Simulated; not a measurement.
# In4Sr2Bi4, r2SCAN: a self-consistent calculation at fixed positions

Program: an electronic-structure code (development build), plane waves with its own PAW datasets. The cell is a known structure type with other elements put in, then strained and with its atoms displaced. It was generated, and needn't be a real material.

## Input

Lengths are in Å, energies in eV and positions fractional. Keys for the starting density, mixing and convergence are left out.

```yaml
crystal:
  lattice:
    - [2.305223, 4.007718, -0.020544]
    - [-2.326872, 4.020217, 0.01067]
    - [-0.133885, -0.024451, 19.334404]
  atoms:
    - { symbol: In, position: [0.328368, 0.321344, 0.178135] }
    - { symbol: In, position: [0.660563, 0.65638, 0.67005] }
    - { symbol: In, position: [0.347362, 0.344972, 0.32822] }
    - { symbol: In, position: [0.655889, 0.681425, 0.831772] }
    - { symbol: Sr, position: [0.987813, 0.015239, 0.004044] }
    - { symbol: Sr, position: [0.033789, 0.998761, 0.500832] }
    - { symbol: Bi, position: [0.357535, 0.350784, 0.61568] }
    - { symbol: Bi, position: [0.646066, 0.701705, 0.110802] }
    - { symbol: Bi, position: [0.318147, 0.341591, 0.893101] }
    - { symbol: Bi, position: [0.678739, 0.670177, 0.387926] }
kpoints:
  mp_grid: { grid: [5, 5, 1], shift: [0.0, 0.0, 0.5] }
magnetization:
  spin_polarized: false
scf:
  occupations: { method: fermi_dirac, width: 0.1348 }
  lower_state_search: "off"
hamiltonian:
  pseudopotentials: { kind: paw }
  xc: r2scan
basis:
  ecutwfc: 500
```

## Result

- Free energy: -79206.0692 eV per cell, -7920.6069 eV per atom (its zero depends on the PAW datasets)
- Energy extrapolated to zero smearing: -79206.0479 eV per cell
- Valence electrons: 132
- k-points at the start of the run: 13
- Spin: not polarised

Electrons near each atom are the smooth valence density's integral over a sphere (radii in Å: In 1.40, Sr 1.40, Bi 1.40). The spheres may overlap, only waves up to 11 Å⁻¹ are summed, and the values aren't ionic charges.

| Atom | Electrons |
|---|---|
| In 1 | 11.39 |
| In 2 | 11.44 |
| In 3 | 11.42 |
| In 4 | 11.39 |
| Sr 5 | 8.00 |
| Sr 6 | 7.98 |
| Bi 7 | 13.05 |
| Bi 8 | 13.02 |
| Bi 9 | 13.02 |
| Bi 10 | 13.02 |

Long-wave Fourier components of the smooth valence density, as its integral over the cell times exp(-iG·r), in electrons:

| h k l | d, Å | Re | Im |
|---|---|---|---|
| 0 0 1 | 19.333 | 0.28 | -0.66 |
| 0 0 2 | 9.666 | 0.34 | -0.06 |
| 0 0 3 | 6.444 | 2.25 | 1.90 |
| 0 0 4 | 4.833 | -44.5 | 1.88 |
| 0 1 0 | 4.021 | -26.1 | 1.54 |
| 1 1 0 | 4.014 | -25.7 | 0.32 |
| 1 0 0 | 4.003 | -29.4 | -0.98 |
| 0 1 1 | 3.945 | -2.62 | -2.22 |
| 1 1 -1 | 3.932 | -9.47 | -2.83 |
| 1 0 -1 | 3.930 | 5.91 | -0.02 |
| 0 1 -1 | 3.929 | 8.26 | 1.99 |
| 1 1 1 | 3.928 | 2.44 | 2.34 |
| 1 0 1 | 3.909 | -4.68 | -0.72 |
| 0 0 5 | 3.867 | -0.28 | -2.58 |

This state isn't known to be the ground state.
